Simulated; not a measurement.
# Ru4As8, a composed functional: a self-consistent calculation at fixed positions

Program: an electronic-structure code (development build), plane waves with its own PAW datasets. The cell is a slab in vacuum. It was generated, and needn't be a real material.

## Input

Lengths are in Å, energies in eV and positions fractional. Keys for the starting density, mixing and convergence are left out.

```yaml
crystal:
  lattice:
    - [5.758167, 0.0, 0.0]
    - [0.000744, -5.76262, 0.0]
    - [0.0, 0.0, 22.12632808]
  atoms:
    - { symbol: Ru, position: [0.010818, 0.996651, 0.51285422] }
    - { symbol: Ru, position: [0.010016, 0.502901, 0.38497054] }
    - { symbol: Ru, position: [0.501527, 0.491984, 0.51516778] }
    - { symbol: Ru, position: [0.49923, 0.004511, 0.38415773] }
    - { symbol: As, position: [0.377724, 0.375026, 0.61584227] }
    - { symbol: As, position: [0.610468, 0.105524, 0.48296562] }
    - { symbol: As, position: [0.138553, 0.874518, 0.41535143] }
    - { symbol: As, position: [0.872948, 0.633289, 0.54600916] }
    - { symbol: As, position: [0.625529, 0.621448, 0.41349756] }
    - { symbol: As, position: [0.365256, 0.876273, 0.5454771] }
    - { symbol: As, position: [0.870869, 0.099772, 0.61382059] }
    - { symbol: As, position: [0.113649, 0.3773, 0.48348655] }
kpoints:
  mp_grid: { grid: [3, 3, 1], shift: [0.5, 0.5, 0.0] }
magnetization:
  spin_polarized: false
scf:
  occupations: { method: gaussian, width: 0.0115 }
  lower_state_search: "off"
hamiltonian:
  pseudopotentials: { kind: paw }
  xc: { exchange: pbe, correlation: pbe }
efield:
  axis: 3
  dipole_correction: true
basis:
  ecutwfc: 420
```

## Result

- Free energy: -62356.6863 eV per cell, -5196.3905 eV per atom (its zero depends on the PAW datasets)
- Energy extrapolated to zero smearing: -62356.6851 eV per cell
- Valence electrons: 184
- k-points at the start of the run: 5
- Spin: not polarised

Electrons near each atom are the smooth valence density's integral over a sphere (radii in Å: Ru 1.40, As 1.40). The spheres may overlap, only waves up to 11 Å⁻¹ are summed, and the values aren't ionic charges.

| Atom | Electrons |
|---|---|
| Ru 1 | 15.77 |
| Ru 2 | 15.16 |
| Ru 3 | 15.57 |
| Ru 4 | 15.21 |
| As 5 | 13.71 |
| As 6 | 14.43 |
| As 7 | 14.34 |
| As 8 | 14.21 |
| As 9 | 14.17 |
| As 10 | 14.32 |
| As 11 | 13.70 |
| As 12 | 14.43 |

Long-wave Fourier components of the smooth valence density, as its integral over the cell times exp(-iG·r), in electrons:

| h k l | d, Å | Re | Im |
|---|---|---|---|
| 0 0 1 | 22.126 | -161 | -8.48 |
| 0 0 2 | 11.063 | 104 | 12.2 |
| 0 0 3 | 7.375 | -39.4 | -8.83 |
| 0 1 0 | 5.763 | 2.63 | 2.72 |
| 1 0 0 | 5.758 | -0.98 | -2.71 |
| 0 1 1 | 5.577 | 11.1 | -2.88 |
| 0 1 -1 | 5.577 | -15.9 | -4.43 |
| 1 0 1 | 5.573 | -0.33 | 2.65 |
| 1 0 -1 | 5.573 | 1.48 | 2.19 |
| 0 0 4 | 5.532 | -5.72 | -0.59 |
| 0 1 2 | 5.111 | -16.9 | 3.89 |
| 0 1 -2 | 5.111 | 20.6 | 6.27 |
| 1 0 2 | 5.108 | 1.82 | -2.14 |
| 1 0 -2 | 5.108 | -1.11 | -1.31 |

This state isn't known to be the ground state.
